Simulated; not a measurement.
# Ba2Sb4, a composed functional: a self-consistent calculation at fixed positions

Program: an electronic-structure code (development build), plane waves with its own PAW datasets. The cell is a crystal's, with a point defect. It was generated, and needn't be a real material.

## Input

Lengths are in Å, energies in eV and positions fractional. Keys for the starting density, mixing and convergence are left out.

```yaml
crystal:
  lattice:
    - [5.132807, 0.004066, 0.008421]
    - [0.003422, 4.321269, -0.001919]
    - [-1.858074, -0.005555, 9.201747]
  atoms:
    - { symbol: Ba, position: [0.42558, 0.26811, 0.290692] }
    - { symbol: Sb, position: [0.670729, 0.702832, 0.702181] }
    - { symbol: Sb, position: [0.829485, 0.215694, 0.028146] }
    - { symbol: Ba, position: [0.164884, 0.745587, 0.954643] }
    - { symbol: Sb, position: [0.063714, 0.229714, 0.591732] }
    - { symbol: Sb, position: [0.994846, 0.70005, 0.416467] }
kpoints:
  mp_grid: { grid: [4, 4, 2], shift: [0.5, 0.0, 0.5] }
magnetization:
  spin_polarized: false
scf:
  occupations: { method: gaussian, width: 0.025 }
  lower_state_search: "off"
hamiltonian:
  pseudopotentials: { kind: paw }
  xc: { exchange: r2scan, correlation: pbesol }
basis:
  ecutwfc: 500
```

## Result

- Free energy: -37983.7931 eV per cell, -6330.6322 eV per atom (its zero depends on the PAW datasets)
- Energy extrapolated to zero smearing: -37983.7931 eV per cell
- Valence electrons: 80
- k-points at the start of the run: 16
- Spin: not polarised

Electrons near each atom are the smooth valence density's integral over a sphere (radii in Å: Ba 1.40, Sb 1.40). The spheres may overlap, only waves up to 11 Å⁻¹ are summed, and the values aren't ionic charges.

| Atom | Electrons |
|---|---|
| Ba 1 | 7.39 |
| Sb 2 | 12.95 |
| Sb 3 | 13.27 |
| Ba 4 | 7.53 |
| Sb 5 | 13.16 |
| Sb 6 | 13.28 |

Long-wave Fourier components of the smooth valence density, as the integral over the cell of the density times exp(-iG·r), in electrons:

| h k l | d, Å | Re | Im |
|---|---|---|---|
| 0 0 1 | 9.205 | -7.96 | 5.61 |
| 1 0 0 | 5.033 | 21.0 | 8.72 |
| 1 0 -1 | 4.833 | -1.08 | 6.74 |
| 0 0 2 | 4.602 | 11.9 | -4.94 |
| 0 1 0 | 4.321 | -3.76 | -0.69 |
| 1 0 1 | 4.091 | -13.2 | 5.70 |
| 0 1 -1 | 3.913 | 11.9 | -6.93 |
| 0 1 1 | 3.910 | -1.96 | -7.80 |
| 1 0 -2 | 3.787 | 16.1 | -2.68 |
| 1 1 0 | 3.281 | -1.39 | -3.80 |
| 1 -1 0 | 3.276 | 3.01 | 1.98 |
| 1 1 -1 | 3.224 | 0.97 | 5.77 |
| 1 -1 -1 | 3.219 | -2.86 | -5.32 |
| 0 1 -2 | 3.152 | 18.0 | -5.74 |

This state isn't known to be the ground state.
